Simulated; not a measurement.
# VO2Li, LDA with spin-orbit coupling: a self-consistent calculation at fixed positions

Program: an electronic-structure code (development build), plane waves with its own PAW datasets. The cell is strained, with displaced atoms. It was generated, and needn't be a real material.

## Input

Lengths are in Å, energies in eV and positions fractional. Keys for the starting density, mixing and convergence are left out.

```yaml
crystal:
  lattice:
    - [2.884607, 0.099283, 0.022637]
    - [-1.356322, 2.431376, -0.062633]
    - [-1.374354, 0.674523, 4.883488]
  atoms:
    - { symbol: V, position: [0.497495, 0.517119, 0.500569], spin: 2, spin_axis: [0.99938, 0.0344, 0.00784] }
    - { symbol: O, position: [0.245103, 0.753599, 0.734029] }
    - { symbol: O, position: [0.765336, 0.243336, 0.272299] }
    - { symbol: Li, position: [0.002251, 0.02109, 0.00257] }
kpoints:
  mp_grid: { grid: [7, 7, 4], shift: [0.5, 0.0, 0.5] }
magnetization:
  noncollinear: true
  spin_orbit: true
scf:
  occupations: { method: fermi_dirac }
hamiltonian:
  pseudopotentials: { kind: paw_fr }
  xc: lda
basis:
  ecutwfc: 420
```

## Result

- Free energy: -4176.8671 eV per cell, -1044.2168 eV per atom (its zero depends on the PAW datasets)
- Energy extrapolated to zero smearing: -4176.8308 eV per cell
- Valence electrons: 28
- k-points at the start of the run: 196
- Spin: spinor wavefunctions, with every site's spin moment under 0.01 μB

Electrons near each atom are the smooth valence density's integral over a sphere (radii in Å: V 1.40, O 0.95, Li 1.40). The spheres may overlap, only waves up to 11 Å⁻¹ are summed, and the values aren't ionic charges.

| Atom | Electrons |
|---|---|
| V 1 | 13.13 |
| O 2 | 5.72 |
| O 3 | 5.73 |
| Li 4 | 3.41 |

Long-wave Fourier components of the smooth valence density, as its integral over the cell times exp(-iG·r), in electrons:

| h k l | d, Å | Re | Im |
|---|---|---|---|
| 0 0 1 | 4.908 | -9.57 | 0.03 |
| 1 0 0 | 2.527 | -5.07 | -0.16 |
| 0 1 0 | 2.458 | -5.12 | 0.54 |
| 0 0 2 | 2.454 | 1.30 | 0.19 |
| 1 0 -1 | 2.429 | 1.12 | 0.24 |
| 1 -1 -1 | 2.371 | -4.98 | -0.65 |
| 1 -1 0 | 2.321 | 1.10 | 1.34 |
| 0 1 1 | 2.316 | 1.09 | -0.92 |
| 1 0 1 | 2.100 | 13.9 | -0.30 |
| 0 1 -1 | 2.095 | 13.8 | -0.62 |
| 1 -1 -2 | 1.988 | 12.9 | 0.94 |
| 1 0 -2 | 1.941 | -3.05 | -0.10 |
| 1 -1 1 | 1.902 | -2.71 | -0.57 |
| 0 1 2 | 1.856 | -2.65 | 0.33 |

This state isn't known to be the ground state.
